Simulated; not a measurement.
# NbO8K3, PBE: a self-consistent calculation at fixed positions

Program: an electronic-structure code (development build), plane waves with its own PAW datasets. The cell matches entry 7713316 of the Crystallography Open Database, at 0.974 times its volume per atom.

## Input

Lengths are in Å, energies in eV and positions fractional. Keys for the starting density, mixing and convergence are left out.

```yaml
crystal:
  lattice:
    - [-3.362574, 3.362574, 3.851622]
    - [3.362574, -3.362574, 3.851622]
    - [3.362574, 3.362574, -3.851622]
  atoms:
    - { symbol: Nb, position: [0.0, 0.0, 0.0] }
    - { symbol: O, position: [0.66945, 0.66945, 0.72062] }
    - { symbol: O, position: [0.33055, 0.05117, 0.0] }
    - { symbol: O, position: [0.94883, 0.94883, 0.27938] }
    - { symbol: O, position: [0.05117, 0.33055, 0.0] }
    - { symbol: O, position: [0.76732, 0.76732, 0.57304] }
    - { symbol: O, position: [0.23268, 0.80572, 0.0] }
    - { symbol: O, position: [0.19428, 0.19428, 0.42696] }
    - { symbol: O, position: [0.80572, 0.23268, 0.0] }
    - { symbol: K, position: [0.75, 0.25, 0.5] }
    - { symbol: K, position: [0.25, 0.75, 0.5] }
    - { symbol: K, position: [0.5, 0.5, 0.0] }
kpoints:
  mp_grid: { grid: [4, 4, 4], shift: [0.5, 0.5, 0.5] }
magnetization:
  spin_polarized: false
scf:
  occupations: { method: fermi_dirac }
  lower_state_search: "off"
hamiltonian:
  pseudopotentials: { kind: paw }
  xc: pbe
basis:
  ecutwfc: 420
```

## Result

- Free energy: -13702.0177 eV per cell, -1141.8348 eV per atom (its zero depends on the PAW datasets)
- Energy extrapolated to zero smearing: -13702.0177 eV per cell
- Valence electrons: 88
- k-points at the start of the run: 11
- Spin: not polarised

Electrons near each atom are the smooth valence density's integral over a sphere (radii in Å: Nb 1.40, O 0.95, K 1.40). The spheres may overlap, only waves up to 11 Å⁻¹ are summed, and the values aren't ionic charges.

| Atom | Electrons |
|---|---|
| Nb 1 | 12.41 |
| O 2 | 5.71 |
| O 3 | 5.71 |
| O 4 | 5.71 |
| O 5 | 5.71 |
| O 6 | 5.67 |
| O 7 | 5.67 |
| O 8 | 5.67 |
| O 9 | 5.67 |
| K 10 | 7.88 |
| K 11 | 7.88 |
| K 12 | 7.87 |

Long-wave Fourier components of the smooth valence density, as its integral over the cell times exp(-iG·r), in electrons:

| h k l | d, Å | Re | Im |
|---|---|---|---|
| 0 1 0 | 5.066 | 12.7 | 0.00 |
| 1 0 -1 | 5.066 | 12.7 | 0.00 |
| 0 1 -1 | 5.066 | 12.7 | 0.00 |
| 1 0 0 | 5.066 | 12.7 | 0.00 |
| 1 -1 0 | 4.755 | 12.4 | 0.00 |
| 0 0 1 | 4.755 | 12.4 | 0.00 |
| 1 1 -1 | 3.852 | 6.81 | 0.00 |
| 1 -1 -1 | 3.363 | 3.90 | 0.00 |
| 1 -1 1 | 3.363 | 3.90 | 0.00 |
| 0 2 -1 | 2.993 | 17.3 | 10.7 |
| 1 1 0 | 2.993 | 17.3 | -10.7 |
| 1 1 -2 | 2.993 | 17.3 | -10.7 |
| 2 0 -1 | 2.993 | 17.3 | 10.7 |
| 0 1 1 | 2.802 | -2.57 | -12.6 |

This state isn't known to be the ground state.
